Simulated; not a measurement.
# GdS2Ca, PBE: a self-consistent calculation at fixed positions

Program: an electronic-structure code (development build), plane waves with its own PAW datasets. The cell is a known structure type with other elements put in, then strained and with its atoms displaced. It was generated, and needn't be a real material.

## Input

Lengths are in Å, energies in eV and positions fractional. Keys for the starting density, mixing and convergence are left out.

```yaml
crystal:
  lattice:
    - [2.089725, 3.618104, -0.05193]
    - [-2.134472, 3.643939, -0.079044]
    - [0.060732, -2.548453, 6.749034]
  atoms:
    - { symbol: Gd, position: [0.046642, 0.931832, 0.016261] }
    - { symbol: S, position: [0.308688, 0.215633, 0.792582] }
    - { symbol: S, position: [0.80259, 0.680157, 0.204315] }
    - { symbol: Ca, position: [0.452313, 0.509748, 0.50504] }
kpoints:
  mp_grid: { grid: [5, 5, 3], shift: [0.0, 0.0, 0.5] }
magnetization:
  spin_polarized: false
scf:
  occupations: { method: fermi_dirac }
  lower_state_search: "off"
hamiltonian:
  pseudopotentials: { kind: paw }
  xc: pbe
basis:
  ecutwfc: 420
```

## Result

- Free energy: -12954.0361 eV per cell, -3238.5090 eV per atom (its zero depends on the PAW datasets)
- Energy extrapolated to zero smearing: -12953.5961 eV per cell
- Valence electrons: 40
- k-points at the start of the run: 38
- Spin: not polarised

Electrons near each atom are the smooth valence density's integral over a sphere (radii in Å: Gd 1.40, S 1.32, Ca 1.40). The spheres may overlap, only waves up to 11 Å⁻¹ are summed, and the values aren't ionic charges.

| Atom | Electrons |
|---|---|
| Gd 1 | 15.92 |
| S 2 | 5.34 |
| S 3 | 5.41 |
| Ca 4 | 8.34 |

Long-wave Fourier components of the smooth valence density, as its integral over the cell times exp(-iG·r), in electrons:

| h k l | d, Å | Re | Im |
|---|---|---|---|
| 0 0 1 | 6.702 | 10.0 | -1.30 |
| 1 1 -1 | 3.595 | 4.56 | 1.17 |
| 0 1 0 | 3.591 | 3.90 | 5.18 |
| 1 0 0 | 3.569 | 5.35 | -5.34 |
| 0 1 -1 | 3.481 | 10.1 | 3.72 |
| 1 0 -1 | 3.424 | 11.4 | 2.09 |
| 1 1 0 | 3.374 | 11.0 | 3.17 |
| 0 0 2 | 3.351 | 11.9 | -2.86 |
| 1 1 -2 | 2.995 | 20.2 | 4.97 |
| 1 0 1 | 2.933 | 19.5 | -4.21 |
| 0 1 1 | 2.922 | 19.7 | 4.38 |
| 0 1 -2 | 2.752 | 0.89 | 5.24 |
| 1 0 -2 | 2.705 | 2.77 | -1.91 |
| 1 1 1 | 2.646 | 2.94 | -0.68 |

This state isn't known to be the ground state.
